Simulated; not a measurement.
# H2Y2C, a composed functional: a self-consistent calculation at fixed positions

Program: an electronic-structure code (development build), plane waves with its own PAW datasets. The cell is strained, with displaced atoms. It was generated, and needn't be a real material.

## Input

Lengths are in Å, energies in eV and positions fractional. Keys for the starting density, mixing and convergence are left out.

```yaml
crystal:
  lattice:
    - [1.842351, 3.090757, -0.020758]
    - [-1.811747, 3.073088, -0.014101]
    - [-0.010922, -0.033018, 5.811534]
  atoms:
    - { symbol: H, position: [0.359342, 0.317683, 0.629326] }
    - { symbol: H, position: [0.619888, 0.673858, 0.397434] }
    - { symbol: "Y", position: [0.329885, 0.37838, 0.226043] }
    - { symbol: "Y", position: [0.655243, 0.650043, 0.783396] }
    - { symbol: C, position: [0.043443, 0.939801, 0.993566] }
kpoints:
  mp_grid: { grid: [6, 6, 3], shift: [0.0, 0.5, 0.0] }
magnetization:
  spin_polarized: false
scf:
  occupations: { method: fermi_dirac }
  lower_state_search: "off"
hamiltonian:
  pseudopotentials: { kind: paw }
  xc: { exchange: r2scan, correlation: pbe }
basis:
  ecutwfc: 500
```

## Result

- Free energy: -8005.4762 eV per cell, -1601.0952 eV per atom (its zero depends on the PAW datasets)
- Energy extrapolated to zero smearing: -8005.4722 eV per cell
- Valence electrons: 28
- k-points at the start of the run: 54
- Spin: not polarised

Electrons near each atom are the smooth valence density's integral over a sphere (radii in Å: H 0.66, Y 1.40, C 1.06). The spheres may overlap, only waves up to 11 Å⁻¹ are summed, and the values aren't ionic charges.

| Atom | Electrons |
|---|---|
| H 1 | 0.71 |
| H 2 | 0.72 |
| Y 3 | 9.04 |
| Y 4 | 9.06 |
| C 5 | 3.85 |

Long-wave Fourier components of the smooth valence density, as its integral over the cell times exp(-iG·r), in electrons:

| h k l | d, Å | Re | Im |
|---|---|---|---|
| 0 0 1 | 5.811 | 5.47 | 0.20 |
| 1 0 0 | 3.157 | -4.38 | -1.11 |
| 0 1 0 | 3.130 | -5.50 | 1.66 |
| 1 1 0 | 3.082 | -1.26 | 0.37 |
| 0 0 2 | 2.906 | -6.93 | 0.71 |
| 1 0 -1 | 2.784 | 9.53 | -0.24 |
| 1 0 1 | 2.764 | -5.15 | -0.71 |
| 0 1 -1 | 2.759 | 7.76 | 0.48 |
| 0 1 1 | 2.752 | -4.61 | 1.85 |
| 1 1 -1 | 2.735 | -5.79 | 0.50 |
| 1 1 1 | 2.710 | 9.99 | -0.24 |
| 1 0 -2 | 2.147 | 7.15 | 0.19 |
| 0 1 -2 | 2.132 | 7.87 | 0.51 |
| 1 0 2 | 2.128 | 1.66 | -0.22 |

This state isn't known to be the ground state.
